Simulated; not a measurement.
# F6Cs2NbK, a composed functional: a self-consistent calculation at fixed positions

Program: an electronic-structure code (development build), plane waves with its own PAW datasets. The cell is a known structure type with other elements put in, at an estimated volume. It was generated, and needn't be a real material.

## Input

Lengths are in Å, energies in eV and positions fractional. Keys for the starting density, mixing and convergence are left out.

```yaml
crystal:
  lattice:
    - [0.0, 6.238758, 0.0]
    - [6.238758, 0.0, 0.0]
    - [3.119379, 3.119379, -4.573154]
  atoms:
    - { symbol: F, position: [0.218, 0.218, 0.564] }
    - { symbol: F, position: [0.782, 0.782, 0.436] }
    - { symbol: F, position: [0.21, 0.21, 0.0] }
    - { symbol: F, position: [0.21, 0.79, 0.0] }
    - { symbol: F, position: [0.79, 0.79, 0.0] }
    - { symbol: F, position: [0.79, 0.21, 0.0] }
    - { symbol: Cs, position: [0.25, 0.75, 0.5] }
    - { symbol: Cs, position: [0.75, 0.25, 0.5] }
    - { symbol: Nb, position: [0.0, 0.0, 0.0] }
    - { symbol: K, position: [0.5, 0.5, 0.0] }
kpoints:
  mp_grid: { grid: [2, 2, 3], shift: [0, 0, 0] }
magnetization:
  spin_polarized: false
scf:
  occupations: { method: fermi_dirac, width: 0.0145 }
hamiltonian:
  pseudopotentials: { kind: paw }
  xc:
    exchange: pbe
    correlation: pbe
    exx: { coeff: 0.207, omega: 0.122 }
total_charge: 1
basis:
  ecutwfc: 420
```

## Result

The hybrid ran on the mesh above. Its free energy and density were then corrected to a 4×4×4 mesh, by adding the change that a PBE run showed between the two meshes.

- Free energy: -22310.1217 eV per cell, -2231.0122 eV per atom (its zero depends on the PAW datasets)
- Valence electrons: 81
- k-points at the start of the run: 6
- Spin: not polarised

Electrons near each atom are the smooth valence density's integral over a sphere (radii in Å: F 0.96, Cs 1.40, Nb 1.40, K 1.40). The spheres may overlap, only waves up to 11 Å⁻¹ are summed, and the values aren't ionic charges.

| Atom | Electrons |
|---|---|
| F 1 | 6.77 |
| F 2 | 6.77 |
| F 3 | 6.82 |
| F 4 | 6.83 |
| F 5 | 6.82 |
| F 6 | 6.83 |
| Cs 7 | 6.68 |
| Cs 8 | 6.68 |
| Nb 9 | 12.68 |
| K 10 | 7.87 |

Long-wave Fourier components of the smooth valence density, as its integral over the cell times exp(-iG·r), in electrons:

| h k l | d, Å | Re | Im |
|---|---|---|---|
| 0 1 0 | 5.154 | 11.8 | 0.00 |
| 0 1 1 | 5.154 | 11.8 | 0.00 |
| 1 0 0 | 5.154 | 11.8 | 0.00 |
| 1 0 1 | 5.154 | 11.8 | 0.00 |
| 0 0 1 | 4.573 | 18.8 | 0.00 |
| 1 1 1 | 4.412 | 19.6 | 0.00 |
| 1 -1 0 | 4.412 | 19.4 | 0.00 |
| 1 1 0 | 3.175 | 10.0 | 0.00 |
| 1 1 2 | 3.175 | 10.0 | 0.00 |
| 1 -1 1 | 3.175 | 9.91 | 0.00 |
| 1 -1 -1 | 3.175 | 9.91 | 0.00 |
| 0 2 1 | 3.119 | 10.2 | 0.00 |
| 2 0 1 | 3.119 | 10.2 | 0.00 |
| 0 1 2 | 2.739 | 0.60 | 0.00 |

This state isn't known to be the ground state.
